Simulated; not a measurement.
# BiAlF4, PBE: a self-consistent calculation at fixed positions

Program: an electronic-structure code (development build), plane waves with its own PAW datasets. The cell is a known structure type with other elements put in, at an estimated volume. It was generated, and needn't be a real material.

## Input

Lengths are in Å, energies in eV and positions fractional. Keys for the starting density, mixing and convergence are left out.

```yaml
crystal:
  lattice:
    - [3.652208, 0.0, 0.0]
    - [0.0, 3.652208, 0.0]
    - [0.0, 0.0, 6.418986]
  atoms:
    - { symbol: Bi, position: [0.5, 0.5, 0.5] }
    - { symbol: Al, position: [0.0, 0.0, 0.0] }
    - { symbol: F, position: [0.5, 0.0, 0.0] }
    - { symbol: F, position: [0.0, 0.5, 0.0] }
    - { symbol: F, position: [0.0, 0.0, 0.2737] }
    - { symbol: F, position: [0.0, 0.0, 0.7263] }
kpoints:
  mp_grid: { grid: [5, 5, 3], shift: [0.0, 0.0, 0.0] }
magnetization:
  spin_polarized: false
scf:
  occupations: { method: fermi_dirac }
  lower_state_search: "off"
hamiltonian:
  pseudopotentials: { kind: paw }
  xc: pbe
basis:
  ecutwfc: 420
```

## Result

- Free energy: -16171.8584 eV per cell, -2695.3097 eV per atom (its zero depends on the PAW datasets)
- Energy extrapolated to zero smearing: -16171.8333 eV per cell
- Valence electrons: 46
- k-points at the start of the run: 12
- Spin: not polarised

Electrons near each atom are the smooth valence density's integral over a sphere (radii in Å: Bi 1.40, Al 1.40, F 0.96). The spheres may overlap, only waves up to 11 Å⁻¹ are summed, and the values aren't ionic charges.

| Atom | Electrons |
|---|---|
| Bi 1 | 12.50 |
| Al 2 | 4.77 |
| F 3 | 6.82 |
| F 4 | 6.82 |
| F 5 | 6.75 |
| F 6 | 6.75 |

Long-wave Fourier components of the smooth valence density, as its integral over the cell times exp(-iG·r), in electrons:

| h k l | d, Å | Re | Im |
|---|---|---|---|
| 0 0 1 | 6.419 | 0.67 | 0.00 |
| 0 1 0 | 3.652 | 3.49 | 0.00 |
| 1 0 0 | 3.652 | 3.49 | 0.00 |
| 0 0 2 | 3.209 | 9.51 | 0.00 |
| 0 1 1 | 3.174 | 7.08 | 0.00 |
| 0 1 -1 | 3.174 | 7.08 | 0.00 |
| 1 0 1 | 3.174 | 7.08 | 0.00 |
| 1 0 -1 | 3.174 | 7.08 | 0.00 |
| 1 1 0 | 2.583 | 6.61 | 0.00 |
| 1 -1 0 | 2.583 | 6.61 | 0.00 |
| 0 1 2 | 2.411 | -15.2 | 0.00 |
| 0 1 -2 | 2.411 | -15.2 | 0.00 |
| 1 0 2 | 2.411 | -15.2 | 0.00 |
| 1 0 -2 | 2.411 | -15.2 | 0.00 |

This state isn't known to be the ground state.
